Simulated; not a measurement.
# Pr2Zn2, PBE +U: a self-consistent calculation at fixed positions

Program: an electronic-structure code (development build), plane waves with its own PAW datasets. The cell matches entry 1537619 of the Crystallography Open Database, at 1.040 times its volume per atom.

## Input

Lengths are in Å, energies in eV and positions fractional. Keys for the starting density, mixing and convergence are left out.

```yaml
crystal:
  lattice:
    - [7.48187789, 0.0, 0.0]
    - [0.0, 3.74093895, 0.0]
    - [0.0, 0.0, 3.74093895]
  atoms:
    - { symbol: Pr, position: [0.0, 0.0, 0.0], spin: 2.0 }
    - { symbol: Pr, position: [0.5, 0.0, 0.0], spin: 2.0 }
    - { symbol: Zn, position: [0.25, 0.5, 0.5] }
    - { symbol: Zn, position: [0.75, 0.5, 0.5] }
kpoints:
  mp_grid: { grid: [3, 5, 5], shift: [0.0, 0.5, 0.5] }
magnetization:
  spin_polarized: true
scf:
  occupations: { method: gaussian, width: 0.0127 }
hamiltonian:
  pseudopotentials: { kind: paw }
  xc: pbe
  hubbard: { projectors: atomic, sites: [{ species: Pr, l: f, u_eff: 2.18 }] }
basis:
  ecutwfc: 420
```

## Result

- Free energy: -20507.3820 eV per cell, -5126.8455 eV per atom (its zero depends on the PAW datasets)
- Energy extrapolated to zero smearing: -20507.3819 eV per cell
- Valence electrons: 50
- k-points at the start of the run: 38 (the crystal's symmetry wasn't imposed)
- Spin: collinear
- Total spin moment of the cell: about 5.4 μB

Electrons near each atom are the smooth valence density's integral over a sphere (radii in Å: Pr 1.40, Zn 1.40). The spheres may overlap, only waves up to 11 Å⁻¹ are summed, and the values aren't ionic charges. The spin moments are the program's own, from other spheres that don't overlap.

| Atom | Electrons | Spin moment, μB |
|---|---|---|
| Pr 1 | 10.42 | 2.30 |
| Pr 2 | 10.42 | 2.30 |
| Zn 3 | 11.17 | 0.07 |
| Zn 4 | 11.17 | 0.07 |

Long-wave Fourier components of the smooth valence density, as its integral over the cell times exp(-iG·r), in electrons:

| h k l | d, Å | Re | Im |
|---|---|---|---|
| 0 0 1 | 3.741 | -4.32 | 0.00 |
| 0 1 0 | 3.741 | -4.32 | 0.00 |
| 2 0 0 | 3.741 | -4.32 | 0.00 |
| 0 1 1 | 2.645 | 24.7 | 0.00 |
| 0 1 -1 | 2.645 | 24.7 | 0.00 |
| 2 0 1 | 2.645 | 24.7 | 0.00 |
| 2 0 -1 | 2.645 | 24.7 | 0.00 |
| 2 1 0 | 2.645 | 24.7 | 0.00 |
| 2 -1 0 | 2.645 | 24.7 | 0.00 |
| 2 1 1 | 2.160 | -7.29 | 0.00 |
| 2 1 -1 | 2.160 | -7.29 | 0.00 |
| 2 -1 1 | 2.160 | -7.29 | 0.00 |
| 2 -1 -1 | 2.160 | -7.29 | 0.00 |
| 0 0 2 | 1.871 | 16.0 | 0.00 |

This state isn't known to be the ground state. An open f shell has many self-consistent states, and a run often ends in a higher one.
